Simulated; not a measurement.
# Ba2Hg2F12, r2SCAN: a self-consistent calculation at fixed positions

Program: an electronic-structure code (development build), plane waves with its own PAW datasets. The cell is a known structure type with other elements put in, at an estimated volume. It was generated, and needn't be a real material.

## Input

Lengths are in Å, energies in eV and positions fractional. Keys for the starting density, mixing and convergence are left out.

```yaml
crystal:
  lattice:
    - [3.822707, 5.670768, 0.0]
    - [3.822707, -5.670768, 0.0]
    - [0.0, 0.0, -5.44114]
  atoms:
    - { symbol: Ba, position: [0.25, 0.75, 0.55642] }
    - { symbol: Ba, position: [0.75, 0.25, 0.44358] }
    - { symbol: Hg, position: [0.25, 0.25, 0.0] }
    - { symbol: Hg, position: [0.75, 0.75, 0.0] }
    - { symbol: F, position: [0.43, 0.57, 0.8443] }
    - { symbol: F, position: [0.07, 0.93, 0.8443] }
    - { symbol: F, position: [0.57, 0.43, 0.1557] }
    - { symbol: F, position: [0.93, 0.07, 0.1557] }
    - { symbol: F, position: [0.6779, 0.9341, 0.7459] }
    - { symbol: F, position: [0.8221, 0.5659, 0.7459] }
    - { symbol: F, position: [0.9341, 0.6779, 0.2541] }
    - { symbol: F, position: [0.5659, 0.8221, 0.2541] }
    - { symbol: F, position: [0.3221, 0.0659, 0.2541] }
    - { symbol: F, position: [0.1779, 0.4341, 0.2541] }
    - { symbol: F, position: [0.0659, 0.3221, 0.7459] }
    - { symbol: F, position: [0.4341, 0.1779, 0.7459] }
kpoints:
  mp_grid: { grid: [3, 3, 4], shift: [0.5, 0.5, 0.0] }
magnetization:
  spin_polarized: false
scf:
  occupations: { method: fermi_dirac }
  lower_state_search: "off"
hamiltonian:
  pseudopotentials: { kind: paw }
  xc: r2scan
basis:
  ecutwfc: 500
```

## Result

- Free energy: -49299.5927 eV per cell, -3081.2245 eV per atom (its zero depends on the PAW datasets)
- Energy extrapolated to zero smearing: -49299.3800 eV per cell
- Valence electrons: 144
- k-points at the start of the run: 12
- Spin: not polarised

Electrons near each atom are the smooth valence density's integral over a sphere (radii in Å: Ba 1.40, Hg 1.40, F 0.96). The spheres may overlap, only waves up to 11 Å⁻¹ are summed, and the values aren't ionic charges.

| Atom | Electrons |
|---|---|
| Ba 1 | 7.35 |
| Ba 2 | 7.35 |
| Hg 3 | 18.69 |
| Hg 4 | 18.69 |
| F 5 | 6.72 |
| F 6 | 6.72 |
| F 7 | 6.72 |
| F 8 | 6.72 |
| F 9 | 6.68 |
| F 10 | 6.68 |
| F 11 | 6.68 |
| F 12 | 6.68 |
| F 13 | 6.68 |
| F 14 | 6.68 |
| F 15 | 6.68 |
| F 16 | 6.68 |

Long-wave Fourier components of the smooth valence density, as its integral over the cell times exp(-iG·r), in electrons:

| h k l | d, Å | Re | Im |
|---|---|---|---|
| 1 -1 0 | 5.671 | 34.9 | 0.00 |
| 0 0 1 | 5.441 | 34.1 | 0.00 |
| 0 1 1 | 4.129 | -0.20 | 0.00 |
| 0 1 -1 | 4.129 | 0.20 | 0.00 |
| 1 0 1 | 4.129 | 0.20 | 0.00 |
| 1 0 -1 | 4.129 | -0.20 | 0.00 |
| 1 -1 1 | 3.926 | 47.4 | 0.00 |
| 1 -1 -1 | 3.926 | 47.4 | 0.00 |
| 1 1 0 | 3.823 | -31.4 | 0.00 |
| 0 2 0 | 3.170 | -17.4 | 0.00 |
| 2 0 0 | 3.170 | -17.4 | 0.00 |
| 1 1 1 | 3.128 | -18.9 | 0.00 |
| 1 1 -1 | 3.128 | -18.9 | 0.00 |
| 1 -2 1 | 2.877 | 5.24 | 0.00 |

This state isn't known to be the ground state.
